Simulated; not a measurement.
# Bi4Se6, a composed functional: a self-consistent calculation at fixed positions

Program: an electronic-structure code (development build), plane waves with its own PAW datasets. The cell is disordered. It was generated, and needn't be a real material.

## Input

Lengths are in Å, energies in eV and positions fractional. Keys for the starting density, mixing and convergence are left out.

```yaml
crystal:
  lattice:
    - [6.764507, 0.173295, -2.156842]
    - [-1.292329, 8.390342, -0.547257]
    - [0.379414, 1.348708, 5.444873]
  atoms:
    - { symbol: Bi, position: [0.507979, 0.48085, 0.366344] }
    - { symbol: Bi, position: [0.99908, 0.262955, 0.291579] }
    - { symbol: Bi, position: [0.467845, 0.071024, 0.412446] }
    - { symbol: Bi, position: [0.867234, 0.784625, 0.440392] }
    - { symbol: Se, position: [0.519733, 0.724458, 0.756145] }
    - { symbol: Se, position: [0.267571, 0.784099, 0.103278] }
    - { symbol: Se, position: [0.087389, 0.485566, 0.745678] }
    - { symbol: Se, position: [0.441771, 0.3032, 0.891028] }
    - { symbol: Se, position: [0.074594, 0.083768, 0.854442] }
    - { symbol: Se, position: [0.68204, 0.0253, 0.97976] }
kpoints:
  mp_grid: { grid: [3, 2, 4], shift: [0.5, 0.0, 0.0] }
magnetization:
  spin_polarized: false
scf:
  occupations: { method: fermi_dirac, width: 0.0204 }
  lower_state_search: "off"
hamiltonian:
  pseudopotentials: { kind: paw }
  xc:
    exchange: { pbe: { weight: 1.0, kappa: 1.074, mu: 0.2701 } }
    correlation: pbe
basis:
  ecutwfc: 420
```

## Result

- Free energy: -82965.2466 eV per cell, -8296.5247 eV per atom (its zero depends on the PAW datasets)
- Energy extrapolated to zero smearing: -82965.2407 eV per cell
- Valence electrons: 156
- k-points at the start of the run: 14
- Spin: not polarised

Electrons near each atom are the smooth valence density's integral over a sphere (radii in Å: Bi 1.40, Se 1.40). The spheres may overlap, only waves up to 11 Å⁻¹ are summed, and the values aren't ionic charges.

| Atom | Electrons |
|---|---|
| Bi 1 | 12.62 |
| Bi 2 | 12.55 |
| Bi 3 | 12.58 |
| Bi 4 | 12.58 |
| Se 5 | 14.68 |
| Se 6 | 14.66 |
| Se 7 | 14.68 |
| Se 8 | 14.72 |
| Se 9 | 14.66 |
| Se 10 | 14.72 |

Long-wave Fourier components of the smooth valence density, as its integral over the cell times exp(-iG·r), in electrons:

| h k l | d, Å | Re | Im |
|---|---|---|---|
| 0 1 0 | 8.373 | 9.28 | -3.59 |
| 1 0 0 | 6.906 | -14.3 | -11.3 |
| 1 -1 0 | 5.512 | 5.55 | 18.9 |
| 0 0 1 | 5.421 | 12.4 | 10.4 |
| 1 1 0 | 5.161 | -2.65 | 4.89 |
| 0 1 1 | 4.887 | 15.6 | -13.7 |
| 1 0 -1 | 4.783 | -8.92 | -12.3 |
| 1 -1 -1 | 4.507 | 2.45 | 1.69 |
| 0 1 -1 | 4.275 | 16.2 | -0.95 |
| 0 2 0 | 4.186 | -5.91 | -3.17 |
| 1 0 1 | 3.884 | 2.21 | -10.2 |
| 1 1 -1 | 3.872 | 18.6 | 16.7 |
| 1 -2 0 | 3.691 | -1.13 | 8.10 |
| 1 1 1 | 3.617 | 15.4 | -8.25 |

This state isn't known to be the ground state.
